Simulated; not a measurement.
# TeCs2Br6, a composed functional: a self-consistent calculation at fixed positions

Program: an electronic-structure code (development build), plane waves with its own PAW datasets. The cell is a known structure type with other elements put in, then strained and with its atoms displaced. It was generated, and needn't be a real material.

## Input

Lengths are in Å, energies in eV and positions fractional. Keys for the starting density, mixing and convergence are left out.

```yaml
crystal:
  lattice:
    - [-0.229354, 5.121784, 5.072502]
    - [5.266131, -0.37407, 5.217218]
    - [5.248247, 5.248616, -0.356186]
  atoms:
    - { symbol: Te, position: [0.009586, 0.972661, 0.005697] }
    - { symbol: Cs, position: [0.251562, 0.262732, 0.243566] }
    - { symbol: Cs, position: [0.739471, 0.775059, 0.751167] }
    - { symbol: Br, position: [0.767061, 0.253232, 0.241737] }
    - { symbol: Br, position: [0.233881, 0.760001, 0.229227] }
    - { symbol: Br, position: [0.212649, 0.7748, 0.769145] }
    - { symbol: Br, position: [0.78394, 0.238228, 0.736893] }
    - { symbol: Br, position: [0.242164, 0.245221, 0.757795] }
    - { symbol: Br, position: [0.767432, 0.765753, 0.205198] }
kpoints:
  mp_grid: { grid: [3, 3, 3], shift: [0.5, 0.0, 0.0] }
magnetization:
  spin_polarized: false
scf:
  occupations: { method: fermi_dirac }
  lower_state_search: "off"
hamiltonian:
  pseudopotentials: { kind: paw }
  xc:
    exchange: { pbe: { weight: 1.0, kappa: 0.983, mu: 0.2422 } }
    correlation: { pbe: { weight: 1.0, beta: 0.0862 } }
basis:
  ecutwfc: 420
```

## Result

- Free energy: -35139.6943 eV per cell, -3904.4105 eV per atom (its zero depends on the PAW datasets)
- Energy extrapolated to zero smearing: -35139.6943 eV per cell
- Valence electrons: 76
- k-points at the start of the run: 14
- Spin: not polarised

Electrons near each atom are the smooth valence density's integral over a sphere (radii in Å: Te 1.40, Cs 1.40, Br 1.40). The spheres may overlap, only waves up to 11 Å⁻¹ are summed, and the values aren't ionic charges.

| Atom | Electrons |
|---|---|
| Te 1 | 14.30 |
| Cs 2 | 6.70 |
| Cs 3 | 6.70 |
| Br 4 | 6.11 |
| Br 5 | 6.23 |
| Br 6 | 6.27 |
| Br 7 | 6.12 |
| Br 8 | 6.12 |
| Br 9 | 6.24 |

Long-wave Fourier components of the smooth valence density, as the integral over the cell of the density times exp(-iG·r), in electrons:

| h k l | d, Å | Re | Im |
|---|---|---|---|
| 0 1 0 | 6.383 | 16.3 | 1.77 |
| 0 0 1 | 6.357 | 17.2 | -0.18 |
| 1 0 0 | 6.156 | 17.7 | -0.69 |
| 1 1 1 | 5.813 | 13.8 | 0.93 |
| 0 1 1 | 5.364 | 11.4 | 6.37 |
| 1 0 1 | 5.350 | 11.5 | -1.11 |
| 1 1 0 | 5.302 | 11.4 | 2.42 |
| 0 1 -1 | 3.958 | 11.9 | 2.71 |
| 1 -1 0 | 3.884 | 11.9 | -1.91 |
| 1 0 -1 | 3.854 | 12.1 | -1.09 |
| 1 1 2 | 3.699 | 11.2 | 0.68 |
| 1 2 1 | 3.693 | 10.8 | 2.53 |
| 2 1 1 | 3.599 | 11.2 | -0.34 |
| 1 -1 1 | 3.345 | 9.65 | -2.49 |

This state isn't known to be the ground state.
